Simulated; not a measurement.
# Tb4Ge8Pt4, PBE: a self-consistent calculation at fixed positions

Program: an electronic-structure code (development build), plane waves with its own PAW datasets. The cell is strained, with displaced atoms. It was generated, and needn't be a real material.

## Input

Lengths are in Å, energies in eV and positions fractional. Keys for the starting density, mixing and convergence are left out.

```yaml
crystal:
  lattice:
    - [-0.004381, 0.025593, 8.822927]
    - [4.382685, -0.022176, -0.002178]
    - [2.151769, 8.207759, -4.388587]
  atoms:
    - { symbol: Tb, position: [0.710365, 0.796972, 0.407017] }
    - { symbol: Tb, position: [0.297668, 0.177862, 0.610804] }
    - { symbol: Ge, position: [0.070879, 0.432541, 0.135148] }
    - { symbol: Ge, position: [0.918367, 0.499087, 0.876249] }
    - { symbol: Ge, position: [0.621399, 0.18762, 0.612195] }
    - { symbol: Ge, position: [0.045736, 0.78497, 0.38004] }
    - { symbol: Ge, position: [0.359969, 0.776003, 0.423558] }
    - { symbol: Ge, position: [0.983889, 0.139848, 0.642049] }
    - { symbol: Ge, position: [0.572834, 0.46948, 0.125828] }
    - { symbol: Ge, position: [0.424641, 0.573821, 0.873098] }
    - { symbol: Tb, position: [0.272001, 0.011625, 0.96865] }
    - { symbol: Tb, position: [0.735416, 0.976936, 0.972335] }
    - { symbol: Pt, position: [0.418381, 0.345994, 0.287393] }
    - { symbol: Pt, position: [0.090985, 0.659222, 0.688297] }
    - { symbol: Pt, position: [0.582203, 0.665612, 0.710525] }
    - { symbol: Pt, position: [0.891229, 0.361405, 0.288591] }
kpoints:
  mp_grid: { grid: [3, 4, 3], shift: [0.0, 0.5, 0.5] }
magnetization:
  spin_polarized: false
scf:
  occupations: { method: fermi_dirac }
  lower_state_search: "off"
hamiltonian:
  pseudopotentials: { kind: paw }
  xc: pbe
basis:
  ecutwfc: 420
```

## Result

- Free energy: -124216.4758 eV per cell, -7763.5297 eV per atom (its zero depends on the PAW datasets)
- Energy extrapolated to zero smearing: -124214.8182 eV per cell
- Valence electrons: 260
- k-points at the start of the run: 18
- Spin: not polarised

Electrons near each atom are the smooth valence density's integral over a sphere (radii in Å: Tb 1.40, Ge 1.40, Pt 1.40). The spheres may overlap, only waves up to 11 Å⁻¹ are summed, and the values aren't ionic charges.

| Atom | Electrons |
|---|---|
| Tb 1 | 16.89 |
| Tb 2 | 17.01 |
| Ge 3 | 13.08 |
| Ge 4 | 13.12 |
| Ge 5 | 13.19 |
| Ge 6 | 13.11 |
| Ge 7 | 13.06 |
| Ge 8 | 13.39 |
| Ge 9 | 13.51 |
| Ge 10 | 13.56 |
| Tb 11 | 16.85 |
| Tb 12 | 16.87 |
| Pt 13 | 17.01 |
| Pt 14 | 17.32 |
| Pt 15 | 17.32 |
| Pt 16 | 17.12 |

Long-wave Fourier components of the smooth valence density, as its integral over the cell times exp(-iG·r), in electrons:

| h k l | d, Å | Re | Im |
|---|---|---|---|
| 0 0 1 | 8.231 | -15.0 | 10.3 |
| 1 0 0 | 7.795 | -7.90 | -0.95 |
| 1 0 -1 | 7.758 | -9.57 | 7.03 |
| 1 0 1 | 4.672 | 5.89 | 1.47 |
| 1 0 -2 | 4.648 | 0.47 | -1.00 |
| 2 0 -1 | 4.411 | -27.3 | 6.89 |
| 0 1 0 | 4.246 | -19.4 | 4.66 |
| 0 1 1 | 4.224 | -23.3 | 7.75 |
| 0 0 2 | 4.116 | -6.58 | 4.36 |
| 1 -1 -1 | 3.926 | 0.88 | 5.56 |
| 1 1 0 | 3.924 | -6.91 | -5.79 |
| 2 0 0 | 3.898 | 15.7 | 0.54 |
| 2 0 -2 | 3.879 | 5.07 | 18.9 |
| 1 -1 0 | 3.560 | 3.99 | 0.06 |

This state isn't known to be the ground state.
